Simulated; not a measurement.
# RuLi2, a composed functional: a self-consistent calculation at fixed positions

Program: an electronic-structure code (development build), plane waves with its own PAW datasets. The cell is a known structure type with other elements put in, then strained and with its atoms displaced. It was generated, and needn't be a real material.

## Input

Lengths are in Å, energies in eV and positions fractional. Keys for the starting density, mixing and convergence are left out.

```yaml
crystal:
  lattice:
    - [3.101298, -0.003715, -0.00073]
    - [-1.553866, 2.692411, -0.007941]
    - [-0.001124, -0.014758, 4.771723]
  atoms:
    - { symbol: Ru, position: [0.037561, 0.957815, 0.996786] }
    - { symbol: Li, position: [0.362322, 0.686981, 0.267311] }
    - { symbol: Li, position: [0.674081, 0.355699, 0.732257] }
kpoints:
  mp_grid: { grid: [4, 4, 2], shift: [0, 0, 0] }
magnetization:
  spin_polarized: false
scf:
  occupations: { method: cold, width: 0.1188 }
hamiltonian:
  pseudopotentials: { kind: paw }
  xc:
    exchange: pbe
    correlation: pbe
    exx: [{ coeff: 0.365, omega: 0.768 }, { coeff: 0.07 }]
basis:
  ecutwfc: 420
```

## Result

The hybrid ran on the mesh above. Its free energy and density were then corrected to a 7×7×4 mesh, by adding the change that a PBE run showed between the two meshes.

- Free energy: -6288.1473 eV per cell, -2096.0491 eV per atom (its zero depends on the PAW datasets)
- Valence electrons: 22
- k-points at the start of the run: 20
- Spin: not polarised

Electrons near each atom are the smooth valence density's integral over a sphere (radii in Å: Ru 1.40, Li 1.40). The spheres may overlap, only waves up to 11 Å⁻¹ are summed, and the values aren't ionic charges.

| Atom | Electrons |
|---|---|
| Ru 1 | 15.21 |
| Li 2 | 3.86 |
| Li 3 | 3.98 |

Long-wave Fourier components of the smooth valence density, as its integral over the cell times exp(-iG·r), in electrons:

| h k l | d, Å | Re | Im |
|---|---|---|---|
| 0 0 1 | 4.772 | 12.6 | 0.27 |
| 0 1 0 | 2.691 | 6.67 | 2.53 |
| 1 -1 0 | 2.690 | 6.16 | -4.25 |
| 1 0 0 | 2.684 | 6.52 | -1.81 |
| 0 0 2 | 2.386 | 4.08 | 0.29 |
| 0 1 -1 | 2.350 | 4.52 | 2.14 |
| 1 -1 1 | 2.346 | 9.53 | -3.34 |
| 1 0 -1 | 2.343 | 9.94 | -2.20 |
| 1 -1 -1 | 2.341 | 3.65 | -3.74 |
| 0 1 1 | 2.337 | 9.94 | 1.69 |
| 1 0 1 | 2.336 | 4.60 | -1.27 |
| 0 1 -2 | 1.791 | 6.37 | 0.78 |
| 1 -1 2 | 1.787 | 4.79 | -2.04 |
| 1 0 -2 | 1.786 | 5.57 | -1.41 |

This state isn't known to be the ground state.
